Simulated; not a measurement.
# Si4Re4La2, RPBE: a self-consistent calculation at fixed positions

Program: an electronic-structure code (development build), plane waves with its own PAW datasets. The cell is strained, with displaced atoms. It was generated, and needn't be a real material.

## Input

Lengths are in Å, energies in eV and positions fractional. Keys for the starting density, mixing and convergence are left out.

```yaml
crystal:
  lattice:
    - [0.014078, 4.167579, -0.171712]
    - [4.138725, 0.014386, -0.038926]
    - [2.173069, 2.526729, -10.698217]
  atoms:
    - { symbol: Si, position: [0.607127, 0.339147, 0.285019] }
    - { symbol: Si, position: [0.405516, 0.636372, 0.7186] }
    - { symbol: Re, position: [0.967084, 0.692516, 0.570852] }
    - { symbol: Re, position: [0.051361, 0.248627, 0.430582] }
    - { symbol: Re, position: [0.454374, 0.180407, 0.57623] }
    - { symbol: Re, position: [0.558652, 0.815588, 0.414657] }
    - { symbol: La, position: [0.172965, 0.952866, 0.167659] }
    - { symbol: La, position: [0.854262, 0.061333, 0.819405] }
    - { symbol: Si, position: [0.72315, 0.480616, 0.0596] }
    - { symbol: Si, position: [0.272373, 0.562165, 0.923564] }
kpoints:
  mp_grid: { grid: [5, 5, 2], shift: [0.5, 0.5, 0.5] }
magnetization:
  spin_polarized: false
scf:
  occupations: { method: fermi_dirac }
  lower_state_search: "off"
hamiltonian:
  pseudopotentials: { kind: paw }
  xc: rpbe
basis:
  ecutwfc: 420
```

## Result

- Free energy: -58602.4880 eV per cell, -5860.2488 eV per atom (its zero depends on the PAW datasets)
- Energy extrapolated to zero smearing: -58602.4118 eV per cell
- Valence electrons: 98
- k-points at the start of the run: 25
- Spin: not polarised

Electrons near each atom are the smooth valence density's integral over a sphere (radii in Å: Si 1.40, Re 1.40, La 1.40). The spheres may overlap, only waves up to 11 Å⁻¹ are summed, and the values aren't ionic charges.

| Atom | Electrons |
|---|---|
| Si 1 | 3.93 |
| Si 2 | 3.95 |
| Re 3 | 13.94 |
| Re 4 | 14.02 |
| Re 5 | 13.95 |
| Re 6 | 13.99 |
| La 7 | 8.29 |
| La 8 | 8.34 |
| Si 9 | 3.46 |
| Si 10 | 3.61 |

Long-wave Fourier components of the smooth valence density, as its integral over the cell times exp(-iG·r), in electrons:

| h k l | d, Å | Re | Im |
|---|---|---|---|
| 0 0 1 | 10.565 | -36.3 | 0.15 |
| 0 0 2 | 5.282 | 18.0 | 0.38 |
| 1 0 1 | 4.144 | -1.94 | 1.29 |
| 0 1 1 | 4.075 | -1.45 | -0.83 |
| 0 1 0 | 4.047 | 10.5 | -0.74 |
| 1 0 0 | 4.017 | 3.02 | -0.80 |
| 1 0 2 | 3.716 | -6.05 | -1.13 |
| 0 1 2 | 3.596 | -1.15 | 1.60 |
| 0 1 -1 | 3.540 | -2.64 | 2.99 |
| 0 0 3 | 3.522 | -12.9 | -1.18 |
| 1 0 -1 | 3.458 | 5.12 | -1.26 |
| 1 0 3 | 3.093 | -5.78 | 1.33 |
| 0 1 3 | 2.984 | -8.31 | -1.73 |
| 1 1 1 | 2.941 | 2.74 | 0.17 |

This state isn't known to be the ground state.
